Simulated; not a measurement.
# NbCl5, a composed functional: a self-consistent calculation at fixed positions

Program: an electronic-structure code (development build), plane waves with its own PAW datasets. The system is an isolated atom, molecule or cluster in a periodic box.

## Input

Lengths are in Å, energies in eV and positions fractional. Keys for the starting density, mixing and convergence are left out.

```yaml
crystal:
  lattice:
    - [13.850738, 0.0, 0.0]
    - [0.0, 15.405719, 0.0]
    - [0.0, 0.0, 15.29603]
  atoms:
    - { symbol: Nb, position: [0.448009354, 0.494317614, 0.505979157] }
    - { symbol: Cl, position: [0.590859361, 0.552361463, 0.469073923] }
    - { symbol: Cl, position: [0.435959057, 0.450496629, 0.370481733] }
    - { symbol: Cl, position: [0.46223416, 0.553930756, 0.629518267] }
    - { symbol: Cl, position: [0.519244819, 0.367843914, 0.548363939] }
    - { symbol: Cl, position: [0.409140639, 0.632156086, 0.456455495] }
kpoints:
  mp_grid: { grid: [1, 1, 1], shift: [0.0, 0.0, 0.0] }
magnetization:
  spin_polarized: false
scf:
  occupations: { method: fermi_dirac, width: 0.0331 }
  lower_state_search: "off"
hamiltonian:
  pseudopotentials: { kind: paw }
  xc: { exchange: r2scan, correlation: pbe }
basis:
  ecutwfc: 500
```

## Result

- Free energy: -9987.6224 eV per cell, -1664.6037 eV per atom (its zero depends on the PAW datasets)
- Energy extrapolated to zero smearing: -9987.6224 eV per cell
- Valence electrons: 48
- k-points at the start of the run: 1
- Spin: not polarised

Electrons near each atom are the smooth valence density's integral over a sphere (radii in Å: Nb 1.40, Cl 1.28). The spheres may overlap, only waves up to 11 Å⁻¹ are summed, and the values aren't ionic charges.

| Atom | Electrons |
|---|---|
| Nb 1 | 11.78 |
| Cl 2 | 6.32 |
| Cl 3 | 6.36 |
| Cl 4 | 6.42 |
| Cl 5 | 6.29 |
| Cl 6 | 6.31 |

Long-wave Fourier components of the smooth valence density, as its integral over the cell times exp(-iG·r), in electrons:

| h k l | d, Å | Re | Im |
|---|---|---|---|
| 0 1 0 | 15.406 | -41.1 | 2.02 |
| 0 0 1 | 15.296 | -41.6 | -0.74 |
| 1 0 0 | 13.851 | -42.8 | -7.30 |
| 0 1 1 | 10.854 | 35.6 | -1.17 |
| 0 1 -1 | 10.854 | 35.3 | -2.68 |
| 1 1 0 | 10.300 | 38.4 | 5.17 |
| 1 -1 0 | 10.300 | 34.9 | 7.10 |
| 1 0 1 | 10.267 | 35.9 | 5.74 |
| 1 0 -1 | 10.267 | 38.2 | 5.75 |
| 1 1 1 | 8.543 | -32.5 | -3.37 |
| 1 1 -1 | 8.543 | -34.0 | -4.33 |
| 1 -1 1 | 8.543 | -29.1 | -6.38 |
| 1 -1 -1 | 8.543 | -30.7 | -4.90 |
| 0 2 0 | 7.703 | 25.1 | -3.45 |

This state isn't known to be the ground state.
